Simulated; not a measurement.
# Au5Ca, PBE: a self-consistent calculation at fixed positions

Program: an electronic-structure code (development build), plane waves with its own PAW datasets. The cell is strained, with displaced atoms. It was generated, and needn't be a real material.

## Input

Lengths are in Å, energies in eV and positions fractional. Keys for the starting density, mixing and convergence are left out.

```yaml
crystal:
  lattice:
    - [-0.029036, 3.994375, 3.964891]
    - [4.015028, 0.023373, 3.912481]
    - [3.907619, 3.834556, 0.130782]
  atoms:
    - { symbol: Au, position: [0.247565, 0.25343, 0.238617] }
    - { symbol: Ca, position: [0.981241, 0.966781, 0.028701] }
    - { symbol: Au, position: [0.608169, 0.624718, 0.680036] }
    - { symbol: Au, position: [0.118272, 0.64787, 0.598682] }
    - { symbol: Au, position: [0.628801, 0.61313, 0.138929] }
    - { symbol: Au, position: [0.610876, 0.135635, 0.606928] }
kpoints:
  mp_grid: { grid: [4, 4, 4], shift: [0.0, 0.5, 0.0] }
magnetization:
  spin_polarized: false
scf:
  occupations: { method: methfessel_paxton, width: 0.2561 }
  lower_state_search: "off"
hamiltonian:
  pseudopotentials: { kind: paw }
  xc: pbe
basis:
  ecutwfc: 420
```

## Result

- Free energy: -67565.4743 eV per cell, -11260.9124 eV per atom (its zero depends on the PAW datasets)
- Energy extrapolated to zero smearing: -67565.4742 eV per cell
- Valence electrons: 105
- k-points at the start of the run: 32
- Spin: not polarised

Electrons near each atom are the smooth valence density's integral over a sphere (radii in Å: Au 1.40, Ca 1.40). The spheres may overlap, only waves up to 11 Å⁻¹ are summed, and the values aren't ionic charges.

| Atom | Electrons |
|---|---|
| Au 1 | 17.67 |
| Ca 2 | 8.42 |
| Au 3 | 17.95 |
| Au 4 | 17.88 |
| Au 5 | 18.01 |
| Au 6 | 17.94 |

Long-wave Fourier components of the smooth valence density, as its integral over the cell times exp(-iG·r), in electrons:

| h k l | d, Å | Re | Im |
|---|---|---|---|
| 1 0 0 | 4.615 | -15.3 | 5.69 |
| 1 1 1 | 4.571 | -11.1 | -9.70 |
| 0 1 0 | 4.530 | -14.5 | 7.66 |
| 0 0 1 | 4.369 | -12.5 | 3.80 |
| 0 1 1 | 3.973 | -12.5 | 0.30 |
| 1 0 1 | 3.898 | -9.26 | -1.38 |
| 1 1 0 | 3.869 | -4.41 | 2.30 |
| 1 -1 0 | 2.833 | 16.5 | -3.79 |
| 2 1 1 | 2.814 | 15.9 | 4.33 |
| 1 2 1 | 2.802 | 16.2 | 3.67 |
| 1 0 -1 | 2.743 | 14.6 | 5.97 |
| 1 1 2 | 2.735 | 17.0 | 13.6 |
| 0 1 -1 | 2.683 | 14.3 | 1.51 |
| 0 2 1 | 2.413 | 20.4 | 19.5 |

This state isn't known to be the ground state.
